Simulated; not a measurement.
# Ga4Sr4Sn4, r2SCAN with spin-orbit coupling: a self-consistent calculation at fixed positions

Program: an electronic-structure code (development build), plane waves with its own PAW datasets. The cell matches entry 1539879 of the Crystallography Open Database, at 0.985 times its volume per atom.

## Input

Lengths are in Å, energies in eV and positions fractional. Keys for the starting density, mixing and convergence are left out.

```yaml
crystal:
  lattice:
    - [4.528969, 0.0, 0.0]
    - [-2.264485, 3.922205, 0.0]
    - [0.0, 0.0, 18.569571]
  atoms:
    - { symbol: Ga, position: [0.3333, 0.6667, 0.1617] }
    - { symbol: Ga, position: [0.6666, 0.3333, 0.6617] }
    - { symbol: Ga, position: [0.3333, 0.6667, 0.3383] }
    - { symbol: Ga, position: [0.6667, 0.3334, 0.8383] }
    - { symbol: Sr, position: [0.0, 0.0, 0.0] }
    - { symbol: Sr, position: [0.0, 0.0, 0.5] }
    - { symbol: Sn, position: [0.3333, 0.6667, 0.6162] }
    - { symbol: Sn, position: [0.6666, 0.3333, 0.1162] }
    - { symbol: Sn, position: [0.3333, 0.6667, 0.8838] }
    - { symbol: Sn, position: [0.6667, 0.3334, 0.3838] }
    - { symbol: Sr, position: [0.0, 0.0, 0.25] }
    - { symbol: Sr, position: [0.0, 0.0, 0.75] }
kpoints:
  mp_grid: { grid: [5, 5, 1], shift: [0.0, 0.0, 0.0] }
magnetization:
  noncollinear: true
  spin_orbit: true
scf:
  occupations: { method: fermi_dirac }
hamiltonian:
  pseudopotentials: { kind: paw_fr }
  xc: r2scan
basis:
  ecutwfc: 500
```

## Result

- Free energy: -53475.4759 eV per cell, -4456.2897 eV per atom (its zero depends on the PAW datasets)
- Energy extrapolated to zero smearing: -53475.4368 eV per cell
- Valence electrons: 148
- k-points at the start of the run: 9
- Spin: spinor wavefunctions, with every site's spin moment under 0.01 μB

Electrons near each atom are the smooth valence density's integral over a sphere (radii in Å: Ga 1.40, Sr 1.40, Sn 1.40). The spheres may overlap, only waves up to 11 Å⁻¹ are summed, and the values aren't ionic charges.

| Atom | Electrons |
|---|---|
| Ga 1 | 12.02 |
| Ga 2 | 12.02 |
| Ga 3 | 12.02 |
| Ga 4 | 12.02 |
| Sr 5 | 8.00 |
| Sr 6 | 8.00 |
| Sn 7 | 12.38 |
| Sn 8 | 12.38 |
| Sn 9 | 12.38 |
| Sn 10 | 12.38 |
| Sr 11 | 8.14 |
| Sr 12 | 8.14 |

Long-wave Fourier components of the smooth valence density, as its integral over the cell times exp(-iG·r), in electrons:

| h k l | d, Å | Re | Im |
|---|---|---|---|
| 0 0 2 | 9.285 | -16.4 | 0.00 |
| 0 0 4 | 4.642 | -41.5 | 0.00 |
| 0 1 0 | 3.922 | -16.8 | 0.01 |
| 1 0 0 | 3.922 | -16.8 | -0.01 |
| 1 -1 0 | 3.922 | -16.8 | -0.01 |
| 0 1 1 | 3.837 | 7.43 | 0.00 |
| 0 1 -1 | 3.837 | -7.43 | 0.00 |
| 1 0 1 | 3.837 | -7.43 | 0.00 |
| 1 0 -1 | 3.837 | 7.43 | 0.00 |
| 1 -1 1 | 3.837 | 7.43 | 0.00 |
| 1 -1 -1 | 3.837 | -7.43 | 0.00 |
| 0 1 2 | 3.613 | 6.70 | -0.01 |
| 0 1 -2 | 3.613 | 6.71 | 0.01 |
| 1 0 2 | 3.613 | 6.70 | 0.01 |

This state isn't known to be the ground state.
